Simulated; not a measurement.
# Co2B2Lu, HSE06: a self-consistent calculation at fixed positions

Program: an electronic-structure code (development build), plane waves with its own PAW datasets. The cell is a known structure type with other elements put in, then strained and with its atoms displaced. It was generated, and needn't be a real material.

## Input

Lengths are in Å, energies in eV and positions fractional. Keys for the starting density, mixing and convergence are left out.

```yaml
crystal:
  lattice:
    - [0.015523, 3.457876, -0.013637]
    - [3.524131, 0.015523, 0.028037]
    - [1.733314, 1.754459, -4.707391]
  atoms:
    - { symbol: Co, position: [0.740711, 0.264872, 0.500924] }
    - { symbol: Co, position: [0.234987, 0.735967, 0.51141] }
    - { symbol: B, position: [0.370392, 0.354813, 0.256856] }
    - { symbol: B, position: [0.61914, 0.601646, 0.751217] }
    - { symbol: Lu, position: [0.980402, 0.982602, 0.015871] }
kpoints:
  mp_grid: { grid: [3, 3, 2], shift: [0, 0, 0] }
magnetization:
  spin_polarized: false
scf:
  occupations: { method: fermi_dirac }
hamiltonian:
  pseudopotentials: { kind: paw }
  xc: hse06
basis:
  ecutwfc: 420
```

## Result

The hybrid ran on the mesh above. Its free energy and density were then corrected to a 6×5×4 mesh, by adding the change that a PBE run showed between the two meshes.

- Free energy: -25293.5416 eV per cell, -5058.7083 eV per atom (its zero depends on the PAW datasets)
- Valence electrons: 65
- k-points at the start of the run: 10
- Spin: not polarised

Electrons near each atom are the smooth valence density's integral over a sphere (radii in Å: Co 1.39, B 1.15, Lu 1.40). The spheres may overlap, only waves up to 11 Å⁻¹ are summed, and the values aren't ionic charges.

| Atom | Electrons |
|---|---|
| Co 1 | 17.45 |
| Co 2 | 17.43 |
| B 3 | 2.87 |
| B 4 | 2.89 |
| Lu 5 | 22.90 |

Long-wave Fourier components of the smooth valence density, as its integral over the cell times exp(-iG·r), in electrons:

| h k l | d, Å | Re | Im |
|---|---|---|---|
| 0 0 1 | 4.714 | -9.14 | -0.93 |
| 0 1 0 | 3.318 | 13.4 | 1.67 |
| 0 1 1 | 3.284 | 17.5 | -0.13 |
| 1 0 1 | 3.255 | 16.3 | 0.43 |
| 1 0 0 | 3.238 | 16.1 | 2.18 |
| 1 1 1 | 2.479 | -5.64 | 1.51 |
| 1 -1 0 | 2.457 | -5.43 | -1.78 |
| 0 1 -1 | 2.364 | 18.2 | 3.31 |
| 0 0 2 | 2.357 | 34.1 | -4.47 |
| 1 0 2 | 2.335 | 14.6 | -1.12 |
| 0 1 2 | 2.327 | 15.0 | -1.14 |
| 1 0 -1 | 2.317 | 14.0 | 3.11 |
| 1 1 0 | 2.199 | 33.9 | 4.67 |
| 1 -1 1 | 2.194 | 34.1 | -0.34 |

This state isn't known to be the ground state.
